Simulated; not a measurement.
# MnCl2, r2SCAN +U with spin-orbit coupling: a self-consistent calculation at fixed positions

Program: an electronic-structure code (development build), plane waves with its own PAW datasets. The cell is strained, with displaced atoms. It was generated, and needn't be a real material.

## Input

Lengths are in Å, energies in eV and positions fractional. Keys for the starting density, mixing and convergence are left out.

```yaml
crystal:
  lattice:
    - [3.758726, 0.079144, 0.006881]
    - [-1.810823, 3.084344, 0.035586]
    - [-0.034823, -2.011414, 5.713739]
  atoms:
    - { symbol: Mn, position: [0.992144, 0.987496, 0.998607], spin: 4.5, spin_axis: [-0.00575, -0.33205, 0.94324] }
    - { symbol: Cl, position: [0.262071, 0.534964, 0.767159] }
    - { symbol: Cl, position: [0.7561, 0.516932, 0.261592] }
kpoints:
  mp_grid: { grid: [6, 6, 3], shift: [0.0, 0.0, 0.0] }
magnetization:
  noncollinear: true
  spin_orbit: true
scf:
  occupations: { method: fermi_dirac }
hamiltonian:
  pseudopotentials: { kind: paw_fr }
  xc: r2scan
  hubbard:
    projectors: all-electron-ortho-atomic
    sites: [{ species: Mn, l: d, u_eff: 6.1 }]
basis:
  ecutwfc: 500
```

## Result

- Free energy: -6073.2726 eV per cell, -2024.4242 eV per atom (its zero depends on the PAW datasets)
- Energy extrapolated to zero smearing: -6073.2726 eV per cell
- Valence electrons: 29
- k-points at the start of the run: 108
- Spin: spinor wavefunctions
- Total spin moment of the cell: about (0.0, -1.7, 4.7) μB

Electrons near each atom are the smooth valence density's integral over a sphere (radii in Å: Mn 1.40, Cl 1.28). The spheres may overlap, only waves up to 11 Å⁻¹ are summed, and the values aren't ionic charges. The spin moments are the program's own, under a smooth weight round each atom that overlaps its neighbours', so an atom can show some of a neighbour's spin and they needn't add up to the total.

| Atom | Electrons | Spin moment (x, y, z), μB |
|---|---|---|
| Mn 1 | 13.80 | -0.03, -1.45, 4.12 |
| Cl 2 | 6.31 | 0.00, -0.03, 0.10 |
| Cl 3 | 6.27 | 0.00, -0.03, 0.07 |

Eigenvalues of the Hubbard occupation matrices (spin and orbital together):

- Mn 1 3d: 0.01 0.01 0.02 0.06 0.07 1.00 1.00 1.00 1.00 1.00

Long-wave Fourier components of the smooth valence density, as the integral over the cell of the density times exp(-iG·r), in electrons:

| h k l | d, Å | Re | Im |
|---|---|---|---|
| 0 0 1 | 5.738 | 13.3 | 0.06 |
| 1 0 0 | 3.232 | 10.5 | 0.53 |
| 1 -1 0 | 3.113 | 10.1 | -0.34 |
| 0 1 -1 | 3.058 | 10.6 | 0.71 |
| 1 0 -1 | 3.050 | 3.10 | 0.18 |
| 0 1 0 | 2.958 | 3.34 | 1.94 |
| 1 -1 1 | 2.956 | 3.26 | -0.32 |
| 0 0 2 | 2.869 | 3.57 | 1.37 |
| 1 0 1 | 2.629 | 15.1 | -0.27 |
| 1 -1 -1 | 2.559 | 14.6 | 0.69 |
| 0 1 -2 | 2.497 | 14.3 | 0.64 |
| 1 0 -2 | 2.357 | 8.55 | 0.26 |
| 0 1 1 | 2.341 | 8.27 | 0.88 |
| 1 -1 2 | 2.316 | 8.55 | -0.10 |

This state isn't known to be the ground state.
